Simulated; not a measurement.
# Fe2S4, a composed functional: a self-consistent calculation at fixed positions

Program: an electronic-structure code (development build), plane waves with its own PAW datasets. The cell is a crystal's, with a point defect. It was generated, and needn't be a real material.

## Input

Lengths are in Å, energies in eV and positions fractional. Keys for the starting density, mixing and convergence are left out.

```yaml
crystal:
  lattice:
    - [3.58123, -0.003164, 0.002294]
    - [-1.783925, 1.026125, 11.858314]
    - [-1.787875, -3.096896, 0.001016]
  atoms:
    - { symbol: Fe, position: [0.019382, 0.499083, 0.532195] }
    - { symbol: Fe, position: [0.104557, 0.743342, 0.680759] }
    - { symbol: S, position: [0.581817, 0.882443, 0.317622] }
    - { symbol: S, position: [0.456857, 0.139378, 0.691122] }
    - { symbol: S, position: [0.257625, 0.358063, 0.19146] }
    - { symbol: S, position: [0.719394, 0.623134, 0.891209] }
kpoints:
  mp_grid: { grid: [6, 2, 6], shift: [0.0, 0.5, 0.0] }
magnetization:
  spin_polarized: false
scf:
  occupations: { method: fermi_dirac }
  lower_state_search: "off"
hamiltonian:
  pseudopotentials: { kind: paw }
  xc: { exchange: { rpbe: 0.2, rpw86: 0.8 }, correlation: pbe }
total_charge: 1
basis:
  ecutwfc: 420
```

## Result

- Free energy: -12661.4085 eV per cell, -2110.2347 eV per atom (its zero depends on the PAW datasets)
- Energy extrapolated to zero smearing: -12661.1938 eV per cell
- Valence electrons: 55
- k-points at the start of the run: 36
- Spin: not polarised

Electrons near each atom are the smooth valence density's integral over a sphere (radii in Å: Fe 1.40, S 1.32). The spheres may overlap, only waves up to 11 Å⁻¹ are summed, and the values aren't ionic charges.

| Atom | Electrons |
|---|---|
| Fe 1 | 15.13 |
| Fe 2 | 15.27 |
| S 3 | 4.84 |
| S 4 | 4.54 |
| S 5 | 4.82 |
| S 6 | 5.27 |

Long-wave Fourier components of the smooth valence density, as its integral over the cell times exp(-iG·r), in electrons:

| h k l | d, Å | Re | Im |
|---|---|---|---|
| 0 1 0 | 11.860 | -16.0 | 14.4 |
| 0 2 0 | 5.930 | -1.25 | -1.05 |
| 0 3 0 | 3.953 | -10.8 | -10.9 |
| 1 -1 0 | 3.091 | -16.4 | -7.16 |
| 0 0 1 | 3.087 | -15.1 | 12.0 |
| 1 0 -1 | 3.087 | -18.0 | -5.06 |
| 1 0 0 | 3.058 | 15.2 | -7.77 |
| 1 -1 -1 | 3.052 | 2.90 | 11.2 |
| 0 1 -1 | 3.052 | 18.1 | -1.39 |
| 0 4 0 | 2.965 | 13.1 | 2.28 |
| 1 -2 0 | 2.928 | 0.12 | 6.29 |
| 0 1 1 | 2.927 | -1.77 | -6.55 |
| 1 1 -1 | 2.926 | 15.7 | -11.1 |
| 1 1 0 | 2.846 | -11.5 | 10.6 |

This state isn't known to be the ground state.
